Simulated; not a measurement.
# Sr2Ti2O6, r2SCAN: a self-consistent calculation at fixed positions

Program: an electronic-structure code (development build), plane waves with its own PAW datasets. The cell matches entry 9006864 of the Crystallography Open Database, at 0.977 times its volume per atom.

## Input

Lengths are in Å, energies in eV and positions fractional. Keys for the starting density, mixing and convergence are left out.

```yaml
crystal:
  lattice:
    - [7.7507882, 0.0, 0.0]
    - [0.0, 3.8753941, 0.0]
    - [0.0, 0.0, 3.8753941]
  atoms:
    - { symbol: Sr, position: [0.25, 0.5, 0.5] }
    - { symbol: Sr, position: [0.75, 0.5, 0.5] }
    - { symbol: Ti, position: [0.0, 0.0, 0.0] }
    - { symbol: Ti, position: [0.5, 0.0, 0.0] }
    - { symbol: O, position: [0.25, 0.0, 0.0] }
    - { symbol: O, position: [0.75, 0.0, 0.0] }
    - { symbol: O, position: [0.0, 0.5, 0.0] }
    - { symbol: O, position: [0.5, 0.5, 0.0] }
    - { symbol: O, position: [0.0, 0.0, 0.5] }
    - { symbol: O, position: [0.5, 0.0, 0.5] }
kpoints:
  mp_grid: { grid: [3, 5, 5], shift: [0.0, 0.5, 0.5] }
magnetization:
  spin_polarized: false
scf:
  occupations: { method: fermi_dirac }
hamiltonian:
  pseudopotentials: { kind: paw }
  xc: r2scan
basis:
  ecutwfc: 500
```

## Result

- Free energy: -15549.4079 eV per cell, -1554.9408 eV per atom (its zero depends on the PAW datasets)
- Energy extrapolated to zero smearing: -15549.4079 eV per cell
- Valence electrons: 80
- k-points at the start of the run: 12
- Spin: not polarised

Electrons near each atom are the smooth valence density's integral over a sphere (radii in Å: Sr 1.40, Ti 1.40, O 0.95). The spheres may overlap, only waves up to 11 Å⁻¹ are summed, and the values aren't ionic charges.

| Atom | Electrons |
|---|---|
| Sr 1 | 8.07 |
| Sr 2 | 8.07 |
| Ti 3 | 12.16 |
| Ti 4 | 12.16 |
| O 5 | 5.80 |
| O 6 | 5.80 |
| O 7 | 5.80 |
| O 8 | 5.80 |
| O 9 | 5.80 |
| O 10 | 5.80 |

Long-wave Fourier components of the smooth valence density, as its integral over the cell times exp(-iG·r), in electrons:

| h k l | d, Å | Re | Im |
|---|---|---|---|
| 0 0 1 | 3.875 | 15.2 | 0.00 |
| 0 1 0 | 3.875 | 15.2 | 0.00 |
| 2 0 0 | 3.875 | 15.2 | 0.00 |
| 0 1 1 | 2.740 | 12.9 | 0.00 |
| 0 1 -1 | 2.740 | 12.9 | 0.00 |
| 2 0 1 | 2.740 | 12.9 | 0.00 |
| 2 0 -1 | 2.740 | 12.9 | 0.00 |
| 2 1 0 | 2.740 | 12.9 | 0.00 |
| 2 -1 0 | 2.740 | 12.9 | 0.00 |
| 2 1 1 | 2.237 | -16.3 | 0.00 |
| 2 1 -1 | 2.237 | -16.3 | 0.00 |
| 2 -1 1 | 2.237 | -16.3 | 0.00 |
| 2 -1 -1 | 2.237 | -16.3 | 0.00 |
| 0 0 2 | 1.938 | 30.9 | 0.00 |

This state isn't known to be the ground state.
